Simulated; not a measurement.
# ZnF6Sn, a composed functional: a self-consistent calculation at fixed positions

Program: an electronic-structure code (development build), plane waves with its own PAW datasets. The cell matches entry 1537433 of the Crystallography Open Database, at 1.010 times its volume per atom.

## Input

Lengths are in Å, energies in eV and positions fractional. Keys for the starting density, mixing and convergence are left out.

```yaml
crystal:
  lattice:
    - [5.233862, 0.0, 0.0]
    - [-2.616931, 4.532659, 0.0]
    - [-2.616931, 1.510886, 4.616083]
  atoms:
    - { symbol: Zn, position: [0.5, 0.5, 0.5] }
    - { symbol: F, position: [0.421, 0.981, 0.249] }
    - { symbol: F, position: [0.019, 0.191, 0.249] }
    - { symbol: F, position: [0.809, 0.579, 0.249] }
    - { symbol: F, position: [0.579, 0.019, 0.751] }
    - { symbol: F, position: [0.981, 0.809, 0.751] }
    - { symbol: F, position: [0.191, 0.421, 0.751] }
    - { symbol: Sn, position: [0.0, 0.0, 0.0] }
kpoints:
  mp_grid: { grid: [4, 4, 4], shift: [0.0, 0.0, 0.0] }
magnetization:
  spin_polarized: false
scf:
  occupations: { method: fermi_dirac, width: 0.0406 }
  lower_state_search: "off"
hamiltonian:
  pseudopotentials: { kind: paw }
  xc: { exchange: r2scan, correlation: pbe }
basis:
  ecutwfc: 500
```

## Result

- Free energy: -14223.9061 eV per cell, -1777.9883 eV per atom (its zero depends on the PAW datasets)
- Energy extrapolated to zero smearing: -14223.9061 eV per cell
- Valence electrons: 68
- k-points at the start of the run: 14
- Spin: not polarised

Electrons near each atom are the smooth valence density's integral over a sphere (radii in Å: Zn 1.40, F 0.96, Sn 1.40). The spheres may overlap, only waves up to 11 Å⁻¹ are summed, and the values aren't ionic charges.

| Atom | Electrons |
|---|---|
| Zn 1 | 10.39 |
| F 2 | 6.74 |
| F 3 | 6.74 |
| F 4 | 6.74 |
| F 5 | 6.74 |
| F 6 | 6.74 |
| F 7 | 6.74 |
| Sn 8 | 12.75 |

Long-wave Fourier components of the smooth valence density, as its integral over the cell times exp(-iG·r), in electrons:

| h k l | d, Å | Re | Im |
|---|---|---|---|
| 0 0 1 | 4.616 | 0.87 | 0.00 |
| 0 1 0 | 4.308 | 6.52 | 0.00 |
| 1 0 0 | 4.308 | 6.52 | 0.00 |
| 1 -1 -1 | 4.308 | 6.52 | 0.00 |
| 0 1 1 | 3.792 | 14.4 | 0.00 |
| 1 0 -1 | 3.792 | 14.4 | 0.00 |
| 1 -1 0 | 3.792 | 14.4 | 0.00 |
| 1 0 1 | 2.751 | 19.0 | 0.00 |
| 1 -1 -2 | 2.751 | 19.0 | 0.00 |
| 0 1 -1 | 2.751 | 19.0 | 0.00 |
| 1 1 0 | 2.617 | 1.41 | 0.00 |
| 1 -2 -1 | 2.617 | 1.41 | 0.00 |
| 2 -1 -1 | 2.617 | 1.41 | 0.00 |
| 0 1 2 | 2.363 | -5.41 | 0.00 |

This state isn't known to be the ground state.
